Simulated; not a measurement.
# Ge4Fe4Dy2, r2SCAN: a self-consistent calculation at fixed positions

Program: an electronic-structure code (development build), plane waves with its own PAW datasets. The cell matches entry 1525172 of the Crystallography Open Database, at 0.973 times its volume per atom.

## Input

Lengths are in Å, energies in eV and positions fractional. Keys for the starting density, mixing and convergence are left out.

```yaml
crystal:
  lattice:
    - [-3.92047325, 3.92047325, 10.35254612]
    - [1.96023663, -1.96023663, 5.17627306]
    - [1.96023663, 1.96023663, -5.17627306]
  atoms:
    - { symbol: Ge, position: [0.19, 0.38, 0.0] }
    - { symbol: Ge, position: [0.69, 0.38, 0.0] }
    - { symbol: Ge, position: [0.31, 0.62, 0.0] }
    - { symbol: Ge, position: [0.81, 0.62, 0.0] }
    - { symbol: Fe, position: [0.375, 0.25, 0.5] }
    - { symbol: Fe, position: [0.875, 0.25, 0.5] }
    - { symbol: Fe, position: [0.125, 0.75, 0.5] }
    - { symbol: Fe, position: [0.625, 0.75, 0.5] }
    - { symbol: Dy, position: [0.0, 0.0, 0.0] }
    - { symbol: Dy, position: [0.5, 0.0, 0.0] }
kpoints:
  mp_grid: { grid: [3, 5, 6], shift: [0.0, 0.0, 0.0] }
magnetization:
  spin_polarized: true
scf:
  occupations: { method: fermi_dirac }
hamiltonian:
  pseudopotentials: { kind: paw }
  xc: r2scan
basis:
  ecutwfc: 500
```

## Result

- Free energy: -56395.8074 eV per cell, -5639.5807 eV per atom (its zero depends on the PAW datasets)
- Energy extrapolated to zero smearing: -56395.6917 eV per cell
- Valence electrons: 160
- k-points at the start of the run: 46
- Spin: collinear
- Total spin moment of the cell: about 19.7 μB

Electrons near each atom are the smooth valence density's integral over a sphere (radii in Å: Ge 1.40, Fe 1.40, Dy 1.40). The spheres may overlap, only waves up to 11 Å⁻¹ are summed, and the values aren't ionic charges. The spin moments are the program's own, from other spheres that don't overlap.

| Atom | Electrons | Spin moment, μB |
|---|---|---|
| Ge 1 | 13.53 | -0.07 |
| Ge 2 | 13.53 | -0.07 |
| Ge 3 | 13.53 | -0.07 |
| Ge 4 | 13.53 | -0.07 |
| Fe 5 | 15.83 | 2.58 |
| Fe 6 | 15.83 | 2.58 |
| Fe 7 | 15.83 | 2.58 |
| Fe 8 | 15.83 | 2.58 |
| Dy 9 | 17.80 | 4.85 |
| Dy 10 | 17.80 | 4.85 |

Long-wave Fourier components of the smooth valence density, as its integral over the cell times exp(-iG·r), in electrons:

| h k l | d, Å | Re | Im |
|---|---|---|---|
| 2 1 -1 | 5.176 | -20.3 | 0.00 |
| 0 1 0 | 3.666 | -2.87 | 0.00 |
| 2 0 -1 | 3.666 | -2.87 | 0.00 |
| 0 1 -1 | 3.666 | -2.87 | 0.00 |
| 2 0 0 | 3.666 | -2.87 | 0.00 |
| 0 0 1 | 2.772 | 17.0 | 0.00 |
| 2 -1 0 | 2.772 | 17.0 | 0.00 |
| 2 2 -1 | 2.590 | 44.9 | 0.00 |
| 4 1 -2 | 2.590 | 44.9 | 0.00 |
| 2 2 -2 | 2.590 | 44.9 | 0.00 |
| 4 1 -1 | 2.590 | 44.9 | 0.00 |
| 4 2 -2 | 2.588 | 28.4 | 0.00 |
| 0 2 -1 | 2.444 | 63.2 | 0.00 |
| 2 1 -2 | 2.444 | 63.2 | 0.00 |

This state isn't known to be the ground state. An open f shell has many self-consistent states, and a run often ends in a higher one.
